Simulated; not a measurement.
# Ga4Al4Ca2, PBE: a self-consistent calculation at fixed positions

Program: an electronic-structure code (development build), plane waves with its own PAW datasets. The cell is a crystal's, with a point defect. It was generated, and needn't be a real material.

## Input

Lengths are in Å, energies in eV and positions fractional. Keys for the starting density, mixing and convergence are left out.

```yaml
crystal:
  lattice:
    - [-2.042771, 1.964025, 5.386301]
    - [4.145976, 0.012801, 0.0185]
    - [0.025602, 8.272519, -0.151785]
  atoms:
    - { symbol: Ga, position: [0.775437, 0.378886, 0.310302] }
    - { symbol: Ga, position: [0.783576, 0.399617, 0.80693] }
    - { symbol: Ga, position: [0.212475, 0.614497, 0.196722] }
    - { symbol: Al, position: [0.208955, 0.597859, 0.706463] }
    - { symbol: Ca, position: [0.008255, 0.006602, 0.997888] }
    - { symbol: Ca, position: [0.986193, 0.016034, 0.506195] }
    - { symbol: Al, position: [0.502671, 0.262833, 0.632412] }
    - { symbol: Al, position: [0.500879, 0.244933, 0.128033] }
    - { symbol: Al, position: [0.502413, 0.746373, 0.872793] }
    - { symbol: Ga, position: [0.479556, 0.751715, 0.381698] }
kpoints:
  mp_grid: { grid: [4, 5, 3], shift: [0.0, 0.5, 0.5] }
magnetization:
  spin_polarized: false
scf:
  occupations: { method: fermi_dirac }
  lower_state_search: "off"
hamiltonian:
  pseudopotentials: { kind: paw }
  xc: pbe
basis:
  ecutwfc: 420
```

## Result

- Free energy: -20918.2672 eV per cell, -2091.8267 eV per atom (its zero depends on the PAW datasets)
- Energy extrapolated to zero smearing: -20918.2099 eV per cell
- Valence electrons: 84
- k-points at the start of the run: 31
- Spin: not polarised

Electrons near each atom are the smooth valence density's integral over a sphere (radii in Å: Ga 1.40, Al 1.40, Ca 1.40). The spheres may overlap, only waves up to 11 Å⁻¹ are summed, and the values aren't ionic charges.

| Atom | Electrons |
|---|---|
| Ga 1 | 12.33 |
| Ga 2 | 12.46 |
| Ga 3 | 12.36 |
| Al 4 | 2.42 |
| Ca 5 | 8.56 |
| Ca 6 | 8.53 |
| Al 7 | 2.25 |
| Al 8 | 2.21 |
| Al 9 | 2.25 |
| Ga 10 | 12.20 |

Long-wave Fourier components of the smooth valence density, as its integral over the cell times exp(-iG·r), in electrons:

| h k l | d, Å | Re | Im |
|---|---|---|---|
| 0 0 1 | 7.823 | -4.13 | -15.1 |
| 1 0 0 | 5.431 | 6.53 | 8.42 |
| 1 0 1 | 5.352 | -1.82 | 1.74 |
| 0 0 2 | 3.911 | -10.2 | 15.6 |
| 1 0 -1 | 3.905 | 16.9 | -8.16 |
| 0 1 0 | 3.885 | -11.0 | 2.45 |
| 1 -1 0 | 3.862 | -13.2 | 3.84 |
| 1 0 2 | 3.818 | -11.2 | -14.5 |
| 0 1 1 | 3.657 | 8.53 | 1.83 |
| 1 -1 1 | 3.630 | 10.4 | 2.49 |
| 0 1 -1 | 3.325 | -13.1 | -9.33 |
| 1 -1 -1 | 3.317 | -12.2 | -14.6 |
| 0 1 2 | 2.937 | 27.9 | -1.36 |
| 1 -1 2 | 2.918 | 27.8 | -0.20 |

This state isn't known to be the ground state.
